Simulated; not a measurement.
# ErNaSe2, a composed functional: a self-consistent calculation at fixed positions

Program: an electronic-structure code (development build), plane waves with its own PAW datasets. The cell is a known structure type with other elements put in, at an estimated volume. It was generated, and needn't be a real material.

## Input

Lengths are in Å, energies in eV and positions fractional. Keys for the starting density, mixing and convergence are left out.

```yaml
crystal:
  lattice:
    - [4.096133, 0.0, 0.0]
    - [-2.048067, 3.547358, 0.0]
    - [-2.048067, 1.182453, 6.849294]
  atoms:
    - { symbol: Er, position: [0.5, 0.5, 0.5] }
    - { symbol: Na, position: [0.0, 0.0, 0.0] }
    - { symbol: Se, position: [0.2426, 0.7574, 0.7278] }
    - { symbol: Se, position: [0.7574, 0.2426, 0.2722] }
kpoints:
  mp_grid: { grid: [5, 5, 3], shift: [0.0, 0.0, 0.0] }
magnetization:
  spin_polarized: false
scf:
  occupations: { method: fermi_dirac }
  lower_state_search: "off"
hamiltonian:
  pseudopotentials: { kind: paw }
  xc: { exchange: pbe, correlation: pbe }
basis:
  ecutwfc: 420
```

## Result

- Free energy: -24516.7719 eV per cell, -6129.1930 eV per atom (its zero depends on the PAW datasets)
- Energy extrapolated to zero smearing: -24516.4916 eV per cell
- Valence electrons: 63
- k-points at the start of the run: 24
- Spin: not polarised

Electrons near each atom are the smooth valence density's integral over a sphere (radii in Å: Er 1.40, Na 1.40, Se 1.40). The spheres may overlap, only waves up to 11 Å⁻¹ are summed, and the values aren't ionic charges.

| Atom | Electrons |
|---|---|
| Er 1 | 19.95 |
| Na 2 | 8.25 |
| Se 3 | 15.09 |
| Se 4 | 15.09 |

Long-wave Fourier components of the smooth valence density, as its integral over the cell times exp(-iG·r), in electrons:

| h k l | d, Å | Re | Im |
|---|---|---|---|
| 0 0 1 | 6.849 | -15.7 | 0.00 |
| 1 -1 -1 | 3.496 | -7.68 | 0.00 |
| 0 1 0 | 3.496 | -7.68 | 0.00 |
| 1 0 0 | 3.496 | -7.68 | 0.00 |
| 0 0 2 | 3.425 | -0.10 | 0.00 |
| 1 -1 0 | 3.353 | -0.89 | 0.00 |
| 0 1 1 | 3.353 | -0.89 | 0.00 |
| 1 0 -1 | 3.353 | -0.89 | 0.00 |
| 0 1 -1 | 2.919 | 41.9 | 0.00 |
| 1 0 1 | 2.919 | 41.9 | 0.00 |
| 1 -1 -2 | 2.919 | 41.9 | 0.00 |
| 0 1 2 | 2.685 | -2.43 | 0.00 |
| 1 0 -2 | 2.685 | -2.43 | 0.00 |
| 1 -1 1 | 2.685 | -2.43 | 0.00 |

This state isn't known to be the ground state.
